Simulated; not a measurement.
# Hg2La2Cs2Se6S, PBE: a self-consistent calculation at fixed positions

Program: an electronic-structure code (development build), plane waves with its own PAW datasets. The cell is a crystal's, with a point defect. It was generated, and needn't be a real material.

## Input

Lengths are in Å, energies in eV and positions fractional. Keys for the starting density, mixing and convergence are left out.

```yaml
crystal:
  lattice:
    - [4.489498, -0.055579, -0.060798]
    - [2.344079, -8.010604, -0.02684]
    - [0.157588, 0.005161, -11.307779]
  atoms:
    - { symbol: Hg, position: [0.401929, 0.091246, 0.736075] }
    - { symbol: Hg, position: [0.500715, 0.942473, 0.243018] }
    - { symbol: La, position: [0.936692, 0.009403, 0.03492] }
    - { symbol: La, position: [0.024029, 0.006338, 0.491167] }
    - { symbol: Cs, position: [0.732784, 0.497971, 0.736732] }
    - { symbol: Cs, position: [0.267139, 0.476599, 0.250116] }
    - { symbol: Se, position: [0.329655, 0.190823, 0.951794] }
    - { symbol: Se, position: [0.615429, 0.771035, 0.446079] }
    - { symbol: Se, position: [0.628374, 0.739164, 0.047718] }
    - { symbol: Se, position: [0.44872, 0.266849, 0.525029] }
    - { symbol: Se, position: [0.056362, 0.851534, 0.739957] }
    - { symbol: Se, position: [0.955333, 0.096135, 0.246343] }
    - { symbol: S, position: [0.840744, 0.41142, 0.039281] }
kpoints:
  mp_grid: { grid: [4, 3, 2], shift: [0.0, 0.5, 0.5] }
magnetization:
  spin_polarized: false
scf:
  occupations: { method: fermi_dirac }
  lower_state_search: "off"
hamiltonian:
  pseudopotentials: { kind: paw }
  xc: pbe
basis:
  ecutwfc: 420
```

## Result

- Free energy: -85196.7828 eV per cell, -6553.5987 eV per atom (its zero depends on the PAW datasets)
- Energy extrapolated to zero smearing: -85196.7580 eV per cell
- Valence electrons: 182
- k-points at the start of the run: 12
- Spin: not polarised

Electrons near each atom are the smooth valence density's integral over a sphere (radii in Å: Hg 1.40, La 1.40, Cs 1.40, Se 1.40, S 1.32). The spheres may overlap, only waves up to 11 Å⁻¹ are summed, and the values aren't ionic charges.

| Atom | Electrons |
|---|---|
| Hg 1 | 18.53 |
| Hg 2 | 18.76 |
| La 3 | 8.39 |
| La 4 | 8.23 |
| Cs 5 | 6.69 |
| Cs 6 | 6.71 |
| Se 7 | 15.12 |
| Se 8 | 15.04 |
| Se 9 | 14.94 |
| Se 10 | 14.98 |
| Se 11 | 14.91 |
| Se 12 | 15.43 |
| S 13 | 5.14 |

Long-wave Fourier components of the smooth valence density, as its integral over the cell times exp(-iG·r), in electrons:

| h k l | d, Å | Re | Im |
|---|---|---|---|
| 0 0 1 | 11.305 | 2.76 | -6.90 |
| 0 1 0 | 7.981 | 58.0 | -3.84 |
| 0 1 -1 | 6.524 | -10.5 | 4.38 |
| 0 1 1 | 6.516 | 8.81 | -6.26 |
| 0 0 2 | 5.652 | -7.60 | -8.22 |
| 0 1 -2 | 4.616 | -24.5 | -3.61 |
| 0 1 2 | 4.610 | -22.8 | -3.42 |
| 1 1 0 | 4.348 | -28.8 | -10.0 |
| 1 0 0 | 4.292 | -27.8 | -2.42 |
| 1 1 1 | 4.094 | -23.4 | -14.5 |
| 1 0 1 | 4.049 | 26.5 | 3.64 |
| 1 1 -1 | 4.023 | 6.36 | -11.3 |
| 0 2 0 | 3.990 | -5.73 | -3.91 |
| 1 0 -1 | 3.978 | -9.90 | -1.38 |

This state isn't known to be the ground state.
